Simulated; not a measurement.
# Ba2FeGeO6, RPBE +U: a self-consistent calculation at fixed positions

Program: an electronic-structure code (development build), plane waves with its own PAW datasets. The cell is a known structure type with other elements put in, at an estimated volume. It was generated, and needn't be a real material.

## Input

Lengths are in Å, energies in eV and positions fractional. Keys for the starting density, mixing and convergence are left out.

```yaml
crystal:
  lattice:
    - [0.0, 3.968377, 3.968377]
    - [3.968377, 0.0, 3.968377]
    - [3.968377, 3.968377, 0.0]
  atoms:
    - { symbol: Ba, position: [0.25, 0.25, 0.25] }
    - { symbol: Ba, position: [0.75, 0.75, 0.75] }
    - { symbol: Fe, position: [0.0, 0.0, 0.0] }
    - { symbol: Ge, position: [0.5, 0.5, 0.5] }
    - { symbol: O, position: [0.73535, 0.26465, 0.26465] }
    - { symbol: O, position: [0.26465, 0.73535, 0.26465] }
    - { symbol: O, position: [0.26465, 0.73535, 0.73535] }
    - { symbol: O, position: [0.73535, 0.26465, 0.73535] }
    - { symbol: O, position: [0.26465, 0.26465, 0.73535] }
    - { symbol: O, position: [0.73535, 0.73535, 0.26465] }
kpoints:
  mp_grid: { grid: [4, 4, 4], shift: [0.0, 0.0, 0.0] }
magnetization:
  spin_polarized: true
scf:
  occupations: { method: fermi_dirac, width: 0.071 }
hamiltonian:
  pseudopotentials: { kind: paw }
  xc: rpbe
  hubbard:
    projectors: all-electron-ortho-atomic
    sites: [{ species: Fe, l: d, u_eff: 6.95 }]
    double_counting: amf
basis:
  ecutwfc: 420
```

## Result

- Free energy: -24126.3603 eV per cell, -2412.6360 eV per atom (its zero depends on the PAW datasets)
- Energy extrapolated to zero smearing: -24126.3101 eV per cell
- Valence electrons: 86
- k-points at the start of the run: 36 (the crystal's symmetry wasn't imposed)
- Spin: collinear
- Total spin moment of the cell: about 1.9 μB

Electrons near each atom are the smooth valence density's integral over a sphere (radii in Å: Ba 1.40, Fe 1.40, Ge 1.40, O 0.95). The spheres may overlap, only waves up to 11 Å⁻¹ are summed, and the values aren't ionic charges. The spin moments are the program's own, from other spheres that don't overlap.

| Atom | Electrons | Spin moment, μB |
|---|---|---|
| Ba 1 | 7.46 | 0.01 |
| Ba 2 | 7.46 | 0.01 |
| Fe 3 | 15.41 | 0.26 |
| Ge 4 | 14.74 | -0.01 |
| O 5 | 5.69 | 0.24 |
| O 6 | 5.69 | 0.25 |
| O 7 | 5.69 | 0.24 |
| O 8 | 5.69 | 0.25 |
| O 9 | 5.69 | 0.25 |
| O 10 | 5.69 | 0.25 |

Eigenvalues of the Hubbard occupation matrices (spin up; spin down):

- Fe 3 3d: 0.11 0.11 1.00 1.00 1.00; 0.05 0.07 0.84 0.94 0.99

Long-wave Fourier components of the smooth valence density, as its integral over the cell times exp(-iG·r), in electrons:

| h k l | d, Å | Re | Im |
|---|---|---|---|
| 0 0 1 | 4.582 | -1.02 | 0.00 |
| 0 1 0 | 4.582 | -1.02 | 0.00 |
| 1 0 0 | 4.582 | -1.00 | 0.00 |
| 1 1 1 | 4.582 | -1.00 | 0.00 |
| 0 1 1 | 3.968 | 23.5 | 0.00 |
| 1 0 1 | 3.968 | 23.5 | 0.00 |
| 1 1 0 | 3.968 | 23.5 | 0.00 |
| 0 1 -1 | 2.806 | 17.6 | 0.00 |
| 1 0 -1 | 2.806 | 17.6 | 0.00 |
| 1 1 2 | 2.806 | 17.6 | 0.00 |
| 1 2 1 | 2.806 | 17.6 | 0.00 |
| 1 -1 0 | 2.806 | 17.6 | 0.00 |
| 2 1 1 | 2.806 | 17.7 | 0.00 |
| 0 1 2 | 2.393 | 2.11 | 0.00 |

This state isn't known to be the ground state.
